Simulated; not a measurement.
# Nb6Au2Se4, a composed functional: a self-consistent calculation at fixed positions

Program: an electronic-structure code (development build), plane waves with its own PAW datasets. The cell is a known structure type with other elements put in, at an estimated volume. It was generated, and needn't be a real material.

## Input

Lengths are in Å, energies in eV and positions fractional. Keys for the starting density, mixing and convergence are left out.

```yaml
crystal:
  lattice:
    - [3.834951, 2.214106, 5.194823]
    - [-3.834951, 2.214106, 5.194823]
    - [0.0, -4.42822, 5.194823]
  atoms:
    - { symbol: Nb, position: [0.9617, 0.5383, 0.25] }
    - { symbol: Nb, position: [0.25, 0.9617, 0.5383] }
    - { symbol: Nb, position: [0.5383, 0.25, 0.9617] }
    - { symbol: Nb, position: [0.0383, 0.4617, 0.75] }
    - { symbol: Nb, position: [0.75, 0.0383, 0.4617] }
    - { symbol: Nb, position: [0.4617, 0.75, 0.0383] }
    - { symbol: Au, position: [0.0, 0.0, 0.0] }
    - { symbol: Au, position: [0.5, 0.5, 0.5] }
    - { symbol: Se, position: [0.13329, 0.13329, 0.13329] }
    - { symbol: Se, position: [0.36671, 0.36671, 0.36671] }
    - { symbol: Se, position: [0.86671, 0.86671, 0.86671] }
    - { symbol: Se, position: [0.63329, 0.63329, 0.63329] }
kpoints:
  mp_grid: { grid: [3, 3, 3], shift: [0.0, 0.0, 0.0] }
magnetization:
  spin_polarized: false
scf:
  occupations: { method: fermi_dirac }
  lower_state_search: "off"
hamiltonian:
  pseudopotentials: { kind: paw }
  xc: { exchange: { b88: 0.11, slater: 0.89 }, correlation: pbe }
basis:
  ecutwfc: 420
```

## Result

- Free energy: -73559.9494 eV per cell, -6129.9958 eV per atom (its zero depends on the PAW datasets)
- Energy extrapolated to zero smearing: -73559.6923 eV per cell
- Valence electrons: 180
- k-points at the start of the run: 6
- Spin: not polarised

Electrons near each atom are the smooth valence density's integral over a sphere (radii in Å: Nb 1.40, Au 1.40, Se 1.40). The spheres may overlap, only waves up to 11 Å⁻¹ are summed, and the values aren't ionic charges.

| Atom | Electrons |
|---|---|
| Nb 1 | 10.97 |
| Nb 2 | 10.97 |
| Nb 3 | 10.97 |
| Nb 4 | 10.97 |
| Nb 5 | 10.97 |
| Nb 6 | 10.97 |
| Au 7 | 18.69 |
| Au 8 | 18.69 |
| Se 9 | 15.65 |
| Se 10 | 15.65 |
| Se 11 | 15.65 |
| Se 12 | 15.65 |

Long-wave Fourier components of the smooth valence density, as its integral over the cell times exp(-iG·r), in electrons:

| h k l | d, Å | Re | Im |
|---|---|---|---|
| 1 1 0 | 5.055 | 15.4 | 0.00 |
| 0 1 1 | 5.055 | 15.4 | 0.00 |
| 1 0 1 | 5.055 | 15.4 | 0.00 |
| 0 1 -1 | 3.835 | 54.0 | 0.00 |
| 1 0 -1 | 3.835 | 54.0 | 0.00 |
| 1 -1 0 | 3.835 | 54.0 | 0.00 |
| 1 2 1 | 3.361 | -11.8 | 0.00 |
| 1 1 2 | 3.361 | -11.8 | 0.00 |
| 2 1 1 | 3.361 | -11.8 | 0.00 |
| 0 1 2 | 3.085 | 32.9 | 0.00 |
| 0 2 1 | 3.085 | -32.9 | 0.00 |
| 1 0 2 | 3.085 | -32.9 | 0.00 |
| 1 2 0 | 3.085 | 32.9 | 0.00 |
| 2 1 0 | 3.085 | -32.9 | 0.00 |

This state isn't known to be the ground state.
